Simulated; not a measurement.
# Ti2Co2, a composed functional: a self-consistent calculation at fixed positions

Program: an electronic-structure code (development build), plane waves with its own PAW datasets. The cell is a known structure type with other elements put in, at an estimated volume. It was generated, and needn't be a real material.

## Input

Lengths are in Å, energies in eV and positions fractional. Keys for the starting density, mixing and convergence are left out.

```yaml
crystal:
  lattice:
    - [4.61795972, 0.0, 0.0]
    - [0.0, 4.068556, 0.0]
    - [-0.40226199, 0.0, 2.82643911]
  atoms:
    - { symbol: Ti, position: [0.267, 0.25, 0.561], spin: 1.0 }
    - { symbol: Ti, position: [0.733, 0.75, 0.439], spin: 1.0 }
    - { symbol: Co, position: [0.83, 0.25, 0.966], spin: 3.0 }
    - { symbol: Co, position: [0.17, 0.75, 0.034], spin: 3.0 }
kpoints:
  mp_grid: { grid: [4, 5, 6], shift: [0, 0, 0] }
magnetization:
  spin_polarized: true
scf:
  occupations: { method: gaussian, width: 0.2695 }
hamiltonian:
  pseudopotentials: { kind: paw }
  xc:
    exchange: pbe
    correlation: pbe
    exx: { coeff: 0.273, omega: 0.176 }
basis:
  ecutwfc: 420
```

## Result

- Free energy: -15246.7008 eV per cell, -3811.6752 eV per atom (its zero depends on the PAW datasets)
- Energy extrapolated to zero smearing: -15246.6771 eV per cell
- Valence electrons: 58
- k-points at the start of the run: 42
- Spin: collinear
- Total spin moment of the cell: about 1.8 μB

Electrons near each atom are the smooth valence density's integral over a sphere (radii in Å: Ti 1.40, Co 1.39). The spheres may overlap, only waves up to 11 Å⁻¹ are summed, and the values aren't ionic charges. The spin moments are the program's own, from other spheres that don't overlap.

| Atom | Electrons | Spin moment, μB |
|---|---|---|
| Ti 1 | 11.15 | -0.42 |
| Ti 2 | 11.15 | -0.42 |
| Co 3 | 17.07 | 1.61 |
| Co 4 | 17.07 | 1.61 |

Long-wave Fourier components of the smooth valence density, as its integral over the cell times exp(-iG·r), in electrons:

| h k l | d, Å | Re | Im |
|---|---|---|---|
| 1 0 0 | 4.572 | 12.3 | 0.00 |
| 1 1 0 | 3.039 | 7.72 | 0.00 |
| 1 -1 0 | 3.039 | -7.72 | 0.00 |
| 0 0 1 | 2.826 | 11.2 | 0.00 |
| 1 0 -1 | 2.572 | 11.7 | 0.00 |
| 0 1 1 | 2.321 | 8.79 | 0.00 |
| 0 1 -1 | 2.321 | -8.79 | 0.00 |
| 2 0 0 | 2.286 | -22.2 | 0.00 |
| 1 0 1 | 2.266 | 11.2 | 0.00 |
| 1 1 -1 | 2.174 | 25.5 | 0.00 |
| 1 -1 -1 | 2.174 | -25.5 | 0.00 |
| 0 2 0 | 2.034 | -29.0 | 0.00 |
| 2 1 0 | 1.993 | 18.0 | 0.00 |
| 2 -1 0 | 1.993 | -18.0 | 0.00 |

This state isn't known to be the ground state.
